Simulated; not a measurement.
# I6Y2, PBE: a self-consistent calculation at fixed positions

Program: an electronic-structure code (development build), plane waves with its own PAW datasets. The cell is strained, with displaced atoms. It was generated, and needn't be a real material.

## Input

Lengths are in Å, energies in eV and positions fractional. Keys for the starting density, mixing and convergence are left out.

```yaml
crystal:
  lattice:
    - [7.537053, 0.019474, -0.231907]
    - [-3.751662, 6.19789, 0.079914]
    - [-3.978505, 2.020784, 6.809574]
  atoms:
    - { symbol: I, position: [0.082347, 0.552581, 0.263522] }
    - { symbol: I, position: [0.429663, 0.237807, 0.263255] }
    - { symbol: I, position: [0.768042, 0.931171, 0.23519] }
    - { symbol: I, position: [0.954445, 0.437228, 0.757792] }
    - { symbol: I, position: [0.572244, 0.761329, 0.749988] }
    - { symbol: I, position: [0.242382, 0.053483, 0.752693] }
    - { symbol: "Y", position: [0.170698, 0.816681, 0.513979] }
    - { symbol: "Y", position: [0.8117, 0.128579, 0.516919] }
kpoints:
  mp_grid: { grid: [3, 3, 3], shift: [0.5, 0.0, 0.5] }
magnetization:
  spin_polarized: false
scf:
  occupations: { method: fermi_dirac }
  lower_state_search: "off"
hamiltonian:
  pseudopotentials: { kind: paw }
  xc: pbe
basis:
  ecutwfc: 420
```

## Result

- Free energy: -52785.1855 eV per cell, -6598.1482 eV per atom (its zero depends on the PAW datasets)
- Energy extrapolated to zero smearing: -52785.1855 eV per cell
- Valence electrons: 124
- k-points at the start of the run: 14
- Spin: not polarised

Electrons near each atom are the smooth valence density's integral over a sphere (radii in Å: I 1.40, Y 1.40). The spheres may overlap, only waves up to 11 Å⁻¹ are summed, and the values aren't ionic charges.

| Atom | Electrons |
|---|---|
| I 1 | 15.13 |
| I 2 | 15.17 |
| I 3 | 15.15 |
| I 4 | 15.18 |
| I 5 | 15.24 |
| I 6 | 15.19 |
| Y 7 | 8.97 |
| Y 8 | 8.88 |

Long-wave Fourier components of the smooth valence density, as the integral over the cell of the density times exp(-iG·r), in electrons:

| h k l | d, Å | Re | Im |
|---|---|---|---|
| 0 0 1 | 6.696 | -18.2 | 1.80 |
| 1 -1 -1 | 6.204 | 9.95 | 3.82 |
| 1 0 0 | 6.036 | 10.2 | -2.68 |
| 0 1 0 | 5.950 | 11.3 | 2.09 |
| 1 0 -1 | 5.580 | -11.1 | 0.94 |
| 1 -1 0 | 5.297 | -13.3 | 3.94 |
| 0 1 1 | 5.254 | -14.6 | 1.10 |
| 1 -1 -2 | 4.051 | -6.59 | 0.35 |
| 0 1 -1 | 3.926 | 0.91 | -1.88 |
| 1 0 1 | 3.852 | -0.69 | 2.66 |
| 2 -1 -1 | 3.763 | -25.8 | 4.01 |
| 1 1 0 | 3.633 | -23.4 | 4.18 |
| 1 -2 -1 | 3.619 | -17.5 | 0.68 |
| 1 0 -2 | 3.505 | -1.14 | 2.83 |

This state isn't known to be the ground state.
